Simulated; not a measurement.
# Sb2Fe2F6, PBE0: a self-consistent calculation at fixed positions

Program: an electronic-structure code (development build), plane waves with its own PAW datasets. The cell is a known structure type with other elements put in, at an estimated volume. It was generated, and needn't be a real material.

## Input

Lengths are in Å, energies in eV and positions fractional. Keys for the starting density, mixing and convergence are left out.

```yaml
crystal:
  lattice:
    - [3.266201, 0.0, 0.0]
    - [1.633101, -5.313326, 0.0]
    - [0.0, 0.0, -7.764117]
  atoms:
    - { symbol: Sb, position: [0.7457, 0.5086, 0.75] }
    - { symbol: Sb, position: [0.2543, 0.4914, 0.25] }
    - { symbol: Fe, position: [0.0, 0.0, 0.0] }
    - { symbol: Fe, position: [0.0, 0.0, 0.5] }
    - { symbol: F, position: [0.0842, 0.8316, 0.75] }
    - { symbol: F, position: [0.9158, 0.1684, 0.25] }
    - { symbol: F, position: [0.6278, 0.7444, 0.0563] }
    - { symbol: F, position: [0.3722, 0.2556, 0.5563] }
    - { symbol: F, position: [0.3722, 0.2556, 0.9437] }
    - { symbol: F, position: [0.6278, 0.7444, 0.4437] }
kpoints:
  mp_grid: { grid: [4, 2, 2], shift: [0, 0, 0] }
magnetization:
  spin_polarized: false
scf:
  occupations: { method: fermi_dirac }
hamiltonian:
  pseudopotentials: { kind: paw }
  xc: pbe0
basis:
  ecutwfc: 420
```

## Result

The hybrid ran on the mesh above. Its free energy and density were then corrected to a 6×4×3 mesh, by adding the change that a PBE run showed between the two meshes.

- Free energy: -26775.1335 eV per cell, -2677.5133 eV per atom (its zero depends on the PAW datasets)
- Valence electrons: 104
- k-points at the start of the run: 12
- Spin: not polarised

Electrons near each atom are the smooth valence density's integral over a sphere (radii in Å: Sb 1.40, Fe 1.40, F 0.96). The spheres may overlap, only waves up to 11 Å⁻¹ are summed, and the values aren't ionic charges.

| Atom | Electrons |
|---|---|
| Sb 1 | 12.79 |
| Sb 2 | 12.79 |
| Fe 3 | 15.21 |
| Fe 4 | 15.21 |
| F 5 | 6.74 |
| F 6 | 6.74 |
| F 7 | 6.71 |
| F 8 | 6.71 |
| F 9 | 6.71 |
| F 10 | 6.71 |

Long-wave Fourier components of the smooth valence density, as its integral over the cell times exp(-iG·r), in electrons:

| h k l | d, Å | Re | Im |
|---|---|---|---|
| 0 1 0 | 5.313 | 9.06 | 0.00 |
| 0 1 1 | 4.385 | -3.33 | 0.00 |
| 0 1 -1 | 4.385 | 3.33 | 0.00 |
| 0 0 2 | 3.882 | 11.0 | 0.00 |
| 0 1 2 | 3.135 | 35.3 | 0.00 |
| 0 1 -2 | 3.135 | 35.3 | 0.00 |
| 1 0 0 | 3.122 | 16.8 | 0.00 |
| 1 1 0 | 3.122 | 16.8 | 0.00 |
| 1 0 1 | 2.897 | -6.24 | 0.00 |
| 1 0 -1 | 2.897 | 6.24 | 0.00 |
| 1 1 1 | 2.897 | 6.22 | 0.00 |
| 1 1 -1 | 2.897 | -6.22 | 0.00 |
| 0 2 0 | 2.657 | 11.7 | 0.00 |
| 0 2 1 | 2.514 | -7.15 | 0.00 |

This state isn't known to be the ground state.
